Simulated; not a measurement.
# Fe2Se8Mo6, a composed functional +U: a self-consistent calculation at fixed positions

Program: an electronic-structure code (development build), plane waves with its own PAW datasets. The cell is a known structure type with other elements put in, at an estimated volume. It was generated, and needn't be a real material.

## Input

Lengths are in Å, energies in eV and positions fractional. Keys for the starting density, mixing and convergence are left out.

```yaml
crystal:
  lattice:
    - [6.768013, 0.0, 0.0]
    - [-0.15622, 6.728729, 0.0]
    - [-0.865373, -0.718417, 6.651733]
  atoms:
    - { symbol: Fe, position: [0.0951, 0.9997, 0.8431] }
    - { symbol: Fe, position: [0.9049, 0.0003, 0.1569] }
    - { symbol: Se, position: [0.1191, 0.733, 0.3634] }
    - { symbol: Se, position: [0.8809, 0.267, 0.6366] }
    - { symbol: Se, position: [0.2137, 0.2058, 0.1877] }
    - { symbol: Se, position: [0.7863, 0.7942, 0.8123] }
    - { symbol: Se, position: [0.3885, 0.143, 0.7227] }
    - { symbol: Se, position: [0.6115, 0.857, 0.2773] }
    - { symbol: Se, position: [0.728, 0.3609, 0.1381] }
    - { symbol: Se, position: [0.272, 0.6391, 0.8619] }
    - { symbol: Mo, position: [0.2241, 0.4155, 0.5373] }
    - { symbol: Mo, position: [0.7759, 0.5845, 0.4627] }
    - { symbol: Mo, position: [0.4019, 0.5429, 0.22] }
    - { symbol: Mo, position: [0.5981, 0.4571, 0.78] }
    - { symbol: Mo, position: [0.5491, 0.2225, 0.4087] }
    - { symbol: Mo, position: [0.4509, 0.7775, 0.5913] }
kpoints:
  mp_grid: { grid: [3, 3, 3], shift: [0.5, 0.5, 0.0] }
magnetization:
  spin_polarized: false
scf:
  occupations: { method: fermi_dirac }
  lower_state_search: "off"
hamiltonian:
  pseudopotentials: { kind: paw }
  xc: { exchange: r2scan, correlation: pbe }
  hubbard:
    projectors: all-electron-ortho-atomic
    sites:
      - { species: Fe, l: d, u_eff: 4.49 }
      - { species: Mo, l: d, u_eff: 2.11 }
basis:
  ecutwfc: 500
```

## Result

- Free energy: -82579.6122 eV per cell, -5161.2258 eV per atom (its zero depends on the PAW datasets)
- Energy extrapolated to zero smearing: -82579.6064 eV per cell
- Valence electrons: 244
- k-points at the start of the run: 14
- Spin: not polarised

Electrons near each atom are the smooth valence density's integral over a sphere (radii in Å: Fe 1.40, Se 1.40, Mo 1.40). The spheres may overlap, only waves up to 11 Å⁻¹ are summed, and the values aren't ionic charges.

| Atom | Electrons |
|---|---|
| Fe 1 | 15.26 |
| Fe 2 | 15.26 |
| Se 3 | 15.30 |
| Se 4 | 15.30 |
| Se 5 | 15.36 |
| Se 6 | 15.36 |
| Se 7 | 15.46 |
| Se 8 | 15.46 |
| Se 9 | 15.33 |
| Se 10 | 15.33 |
| Mo 11 | 12.82 |
| Mo 12 | 12.82 |
| Mo 13 | 12.83 |
| Mo 14 | 12.83 |
| Mo 15 | 12.85 |
| Mo 16 | 12.85 |

Eigenvalues of the Hubbard occupation matrices (for one spin):

- Fe 1 3d: 0.10 0.23 0.98 0.99 0.99
- Fe 2 3d: 0.10 0.23 0.98 0.99 0.99
- Mo 11 4d: 0.36 0.40 0.60 0.61 0.66
- Mo 12 4d: 0.36 0.40 0.60 0.61 0.66
- Mo 13 4d: 0.36 0.41 0.59 0.62 0.65
- Mo 14 4d: 0.36 0.41 0.59 0.62 0.65
- Mo 15 4d: 0.37 0.41 0.59 0.62 0.65
- Mo 16 4d: 0.37 0.41 0.59 0.62 0.65

Long-wave Fourier components of the smooth valence density, as its integral over the cell times exp(-iG·r), in electrons:

| h k l | d, Å | Re | Im |
|---|---|---|---|
| 1 0 0 | 6.707 | -13.4 | 0.00 |
| 0 1 0 | 6.690 | -6.79 | 0.00 |
| 0 0 1 | 6.652 | -17.5 | 0.00 |
| 1 0 -1 | 5.068 | 5.66 | 0.00 |
| 0 1 -1 | 4.993 | 19.4 | 0.00 |
| 1 -1 0 | 4.827 | 23.5 | 0.00 |
| 1 1 0 | 4.651 | 20.9 | 0.00 |
| 0 1 1 | 4.482 | 14.6 | 0.00 |
| 1 0 1 | 4.440 | 21.6 | 0.00 |
| 1 1 -1 | 4.149 | 10.4 | 0.00 |
| 1 -1 -1 | 3.939 | 15.3 | 0.00 |
| 1 -1 1 | 3.875 | 35.3 | 0.00 |
| 1 1 1 | 3.546 | 36.3 | 0.00 |
| 2 0 0 | 3.354 | -25.4 | 0.00 |

This state isn't known to be the ground state.
